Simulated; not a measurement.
# Pt4In4Y4, PBE: a self-consistent calculation at fixed positions

Program: an electronic-structure code (development build), plane waves with its own PAW datasets. The cell is a known structure type with other elements put in, then strained and with its atoms displaced. It was generated, and needn't be a real material.

## Input

Lengths are in Å, energies in eV and positions fractional. Keys for the starting density, mixing and convergence are left out.

```yaml
crystal:
  lattice:
    - [7.361133, 0.060243, -0.025691]
    - [0.036179, 4.535342, 0.039562]
    - [-0.029488, 0.075613, 8.356639]
  atoms:
    - { symbol: Pt, position: [0.244007, 0.231362, 0.386406] }
    - { symbol: Pt, position: [0.22784, 0.76426, 0.838467] }
    - { symbol: Pt, position: [0.783619, 0.169636, 0.136607] }
    - { symbol: Pt, position: [0.754425, 0.713226, 0.601502] }
    - { symbol: In, position: [0.143373, 0.20903, 0.083659] }
    - { symbol: In, position: [0.376795, 0.687665, 0.620426] }
    - { symbol: In, position: [0.644204, 0.239942, 0.430186] }
    - { symbol: In, position: [0.841907, 0.665174, 0.908074] }
    - { symbol: "Y", position: [0.041151, 0.277284, 0.694559] }
    - { symbol: "Y", position: [0.490917, 0.73853, 0.15973] }
    - { symbol: "Y", position: [0.532484, 0.21667, 0.807198] }
    - { symbol: "Y", position: [0.924858, 0.7627, 0.316513] }
kpoints:
  mp_grid: { grid: [3, 4, 2], shift: [0.5, 0.5, 0.0] }
magnetization:
  spin_polarized: false
scf:
  occupations: { method: fermi_dirac }
  lower_state_search: "off"
hamiltonian:
  pseudopotentials: { kind: paw }
  xc: pbe
basis:
  ecutwfc: 420
```

## Result

- Free energy: -87885.0048 eV per cell, -7323.7504 eV per atom (its zero depends on the PAW datasets)
- Energy extrapolated to zero smearing: -87884.8830 eV per cell
- Valence electrons: 168
- k-points at the start of the run: 12
- Spin: not polarised

Electrons near each atom are the smooth valence density's integral over a sphere (radii in Å: Pt 1.40, In 1.40, Y 1.40). The spheres may overlap, only waves up to 11 Å⁻¹ are summed, and the values aren't ionic charges.

| Atom | Electrons |
|---|---|
| Pt 1 | 16.87 |
| Pt 2 | 17.31 |
| Pt 3 | 17.09 |
| Pt 4 | 17.08 |
| In 5 | 11.56 |
| In 6 | 12.05 |
| In 7 | 11.61 |
| In 8 | 11.61 |
| Y 9 | 8.90 |
| Y 10 | 8.74 |
| Y 11 | 8.85 |
| Y 12 | 9.01 |

Long-wave Fourier components of the smooth valence density, as the integral over the cell of the density times exp(-iG·r), in electrons:

| h k l | d, Å | Re | Im |
|---|---|---|---|
| 0 0 1 | 8.355 | -4.18 | 5.39 |
| 1 0 0 | 7.360 | 3.83 | 4.72 |
| 1 0 -1 | 5.543 | 3.27 | 1.88 |
| 1 0 1 | 5.503 | 19.9 | -4.58 |
| 0 1 0 | 4.534 | 1.29 | -0.15 |
| 0 0 2 | 4.178 | -5.53 | -3.55 |
| 0 1 1 | 4.016 | -24.3 | -12.3 |
| 0 1 -1 | 3.956 | 37.6 | 14.0 |
| 1 1 0 | 3.889 | -4.21 | -4.43 |
| 1 -1 0 | 3.833 | 6.11 | 1.50 |
| 2 0 0 | 3.680 | -35.6 | 1.43 |
| 1 0 -2 | 3.645 | -21.2 | 5.07 |
| 1 0 2 | 3.622 | 18.4 | 10.5 |
| 1 1 1 | 3.541 | 15.6 | -1.74 |

This state isn't known to be the ground state.
